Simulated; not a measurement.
# F6MoZr, r2SCAN +U: a self-consistent calculation at fixed positions

Program: an electronic-structure code (development build), plane waves with its own PAW datasets. The cell is a known structure type with other elements put in, then strained and with its atoms displaced. It was generated, and needn't be a real material.

## Input

Lengths are in Å, energies in eV and positions fractional. Keys for the starting density, mixing and convergence are left out.

```yaml
crystal:
  lattice:
    - [-0.07429, 4.022461, 4.178534]
    - [4.076648, 0.01617, 4.088074]
    - [3.937317, 3.792671, 0.155501]
  atoms:
    - { symbol: F, position: [0.790301, 0.225282, 0.203685] }
    - { symbol: F, position: [0.234684, 0.747208, 0.223327] }
    - { symbol: F, position: [0.196296, 0.787004, 0.786708] }
    - { symbol: F, position: [0.762053, 0.222664, 0.772911] }
    - { symbol: F, position: [0.226711, 0.193819, 0.808908] }
    - { symbol: F, position: [0.785188, 0.801294, 0.199824] }
    - { symbol: Mo, position: [0.991759, 0.994002, 0.999118] }
    - { symbol: Zr, position: [0.503078, 0.467532, 0.520938] }
kpoints:
  mp_grid: { grid: [4, 4, 4], shift: [0.0, 0.0, 0.0] }
magnetization:
  spin_polarized: false
scf:
  occupations: { method: cold, width: 0.1494 }
  lower_state_search: "off"
hamiltonian:
  pseudopotentials: { kind: paw }
  xc: r2scan
  hubbard:
    projectors: all-electron-ortho-atomic
    sites: [{ species: Mo, l: d, u_eff: 2.91 }]
basis:
  ecutwfc: 500
```

## Result

- Free energy: -14016.2507 eV per cell, -1752.0313 eV per atom (its zero depends on the PAW datasets)
- Energy extrapolated to zero smearing: -14016.2545 eV per cell
- Valence electrons: 68
- k-points at the start of the run: 36
- Spin: not polarised

Electrons near each atom are the smooth valence density's integral over a sphere (radii in Å: F 0.96, Mo 1.40, Zr 1.40). The spheres may overlap, only waves up to 11 Å⁻¹ are summed, and the values aren't ionic charges.

| Atom | Electrons |
|---|---|
| F 1 | 6.91 |
| F 2 | 6.87 |
| F 3 | 6.97 |
| F 4 | 6.95 |
| F 5 | 6.89 |
| F 6 | 7.03 |
| Mo 7 | 16.42 |
| Zr 8 | 10.05 |

Eigenvalues of the Hubbard occupation matrices (for one spin):

- Mo 7 4d: 0.27 0.29 0.30 0.36 0.85

Long-wave Fourier components of the smooth valence density, as its integral over the cell times exp(-iG·r), in electrons:

| h k l | d, Å | Re | Im |
|---|---|---|---|
| 1 0 0 | 4.770 | 9.11 | 0.72 |
| 1 1 1 | 4.649 | 8.31 | 0.64 |
| 0 1 0 | 4.624 | 9.80 | -1.26 |
| 0 0 1 | 4.412 | 11.4 | 1.12 |
| 1 1 0 | 4.049 | 31.2 | 3.85 |
| 0 1 1 | 4.039 | 30.7 | 2.22 |
| 1 0 1 | 3.890 | 29.1 | -0.78 |
| 2 1 1 | 2.897 | 3.38 | 1.64 |
| 1 2 1 | 2.887 | 3.94 | 5.07 |
| 1 -1 0 | 2.881 | 3.46 | -1.60 |
| 1 0 -1 | 2.833 | 5.11 | 0.95 |
| 1 1 2 | 2.728 | 3.03 | -2.40 |
| 0 1 -1 | 2.721 | 4.09 | 0.10 |
| 2 1 0 | 2.476 | 0.04 | 0.83 |

This state isn't known to be the ground state.
